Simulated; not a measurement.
# PdCe, PBE0: a self-consistent calculation at fixed positions

Program: an electronic-structure code (development build), plane waves with its own PAW datasets. The cell is a known structure type with other elements put in, at an estimated volume. It was generated, and needn't be a real material.

## Input

Lengths are in Å, energies in eV and positions fractional. Keys for the starting density, mixing and convergence are left out.

```yaml
crystal:
  lattice:
    - [3.583341, 0.0, 0.0]
    - [0.0, 3.583341, 0.0]
    - [0.0, 0.0, 3.583341]
  atoms:
    - { symbol: Pd, position: [0.5, 0.5, 0.5] }
    - { symbol: Ce, position: [0.0, 0.0, 0.0] }
kpoints:
  mp_grid: { grid: [3, 3, 3], shift: [0, 0, 0] }
magnetization:
  spin_polarized: false
scf:
  occupations: { method: fermi_dirac }
hamiltonian:
  pseudopotentials: { kind: paw }
  xc: pbe0
basis:
  ecutwfc: 420
```

## Result

The hybrid ran on the mesh above. Its free energy and density were then corrected to a 5×5×5 mesh, by adding the change that a PBE run showed between the two meshes.

- Free energy: -13552.9828 eV per cell, -6776.4914 eV per atom (its zero depends on the PAW datasets)
- Valence electrons: 30
- Spin: not polarised

Electrons near each atom are the smooth valence density's integral over a sphere (radii in Å: Pd 1.40, Ce 1.40). The spheres may overlap, only waves up to 11 Å⁻¹ are summed, and the values aren't ionic charges.

| Atom | Electrons |
|---|---|
| Pd 1 | 17.37 |
| Ce 2 | 9.25 |

Long-wave Fourier components of the smooth valence density, as the integral over the cell of the density times exp(-iG·r), in electrons:

| h k l | d, Å | Re | Im |
|---|---|---|---|
| 0 0 1 | 3.583 | -7.43 | 0.00 |
| 0 1 0 | 3.583 | -7.45 | 0.00 |
| 1 0 0 | 3.583 | -7.45 | 0.00 |
| 0 1 1 | 2.534 | 13.2 | 0.00 |
| 0 1 -1 | 2.534 | 13.2 | 0.00 |
| 1 0 1 | 2.534 | 13.2 | 0.00 |
| 1 0 -1 | 2.534 | 13.2 | 0.00 |
| 1 1 0 | 2.534 | 13.1 | 0.00 |
| 1 -1 0 | 2.534 | 13.1 | 0.00 |
| 1 1 1 | 2.069 | -5.88 | 0.00 |
| 1 1 -1 | 2.069 | -5.88 | 0.00 |
| 1 -1 1 | 2.069 | -5.88 | 0.00 |
| 1 -1 -1 | 2.069 | -5.88 | 0.00 |
| 0 0 2 | 1.792 | 6.76 | 0.00 |

A later search on this cell and these settings reached a lower state, so the state above isn't the ground state. Spin polarisation was switched off, and a magnetic state may lie much lower.
